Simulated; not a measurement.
# F6Mo2, r2SCAN: a self-consistent calculation at fixed positions

Program: an electronic-structure code (development build), plane waves with its own PAW datasets. The cell is disordered. It was generated, and needn't be a real material.

## Input

Lengths are in Å, energies in eV and positions fractional. Keys for the starting density, mixing and convergence are left out.

```yaml
crystal:
  lattice:
    - [5.584356, -1.568892, 0.064253]
    - [-0.26004, 4.552637, -0.475904]
    - [-1.00425, -0.041889, 4.782064]
  atoms:
    - { symbol: F, position: [0.655717, 0.050082, 0.287405] }
    - { symbol: F, position: [0.907274, 0.625861, 0.025665] }
    - { symbol: F, position: [0.746347, 0.329144, 0.664104] }
    - { symbol: F, position: [0.323992, 0.526555, 0.160422] }
    - { symbol: F, position: [0.945538, 0.23534, 0.116164] }
    - { symbol: F, position: [0.655488, 0.475169, 0.283828] }
    - { symbol: Mo, position: [0.518817, 0.741595, 0.736288] }
    - { symbol: Mo, position: [0.075293, 0.044537, 0.613481] }
kpoints:
  mp_grid: { grid: [4, 4, 4], shift: [0.0, 0.0, 0.0] }
magnetization:
  spin_polarized: false
scf:
  occupations: { method: fermi_dirac }
  lower_state_search: "off"
hamiltonian:
  pseudopotentials: { kind: paw }
  xc: r2scan
basis:
  ecutwfc: 500
```

## Result

- Free energy: -14771.4477 eV per cell, -1846.4310 eV per atom (its zero depends on the PAW datasets)
- Energy extrapolated to zero smearing: -14771.2502 eV per cell
- Valence electrons: 70
- k-points at the start of the run: 36
- Spin: not polarised

Electrons near each atom are the smooth valence density's integral over a sphere (radii in Å: F 0.96, Mo 1.40). The spheres may overlap, only waves up to 11 Å⁻¹ are summed, and the values aren't ionic charges.

| Atom | Electrons |
|---|---|
| F 1 | 6.55 |
| F 2 | 6.53 |
| F 3 | 6.58 |
| F 4 | 6.54 |
| F 5 | 6.54 |
| F 6 | 6.52 |
| Mo 7 | 11.66 |
| Mo 8 | 11.71 |

Long-wave Fourier components of the smooth valence density, as the integral over the cell of the density times exp(-iG·r), in electrons:

| h k l | d, Å | Re | Im |
|---|---|---|---|
| 1 0 0 | 5.340 | 0.09 | 13.4 |
| 0 0 1 | 4.732 | -0.43 | -0.39 |
| 0 1 0 | 4.274 | -4.22 | -1.95 |
| 1 -1 0 | 4.112 | 2.51 | 8.55 |
| 1 0 -1 | 4.032 | 0.25 | -0.63 |
| 0 1 -1 | 3.480 | -3.95 | -3.37 |
| 1 0 1 | 3.196 | 7.32 | 0.16 |
| 1 -1 -1 | 3.125 | -5.46 | -0.23 |
| 1 -1 1 | 3.084 | -2.75 | 7.34 |
| 0 1 1 | 2.933 | -16.8 | 11.2 |
| 1 1 0 | 2.881 | 11.8 | -12.6 |
| 1 1 -1 | 2.772 | -21.9 | 3.30 |
| 2 -1 0 | 2.735 | 11.2 | -19.6 |
| 2 0 0 | 2.670 | 4.09 | -4.42 |

This state isn't known to be the ground state.
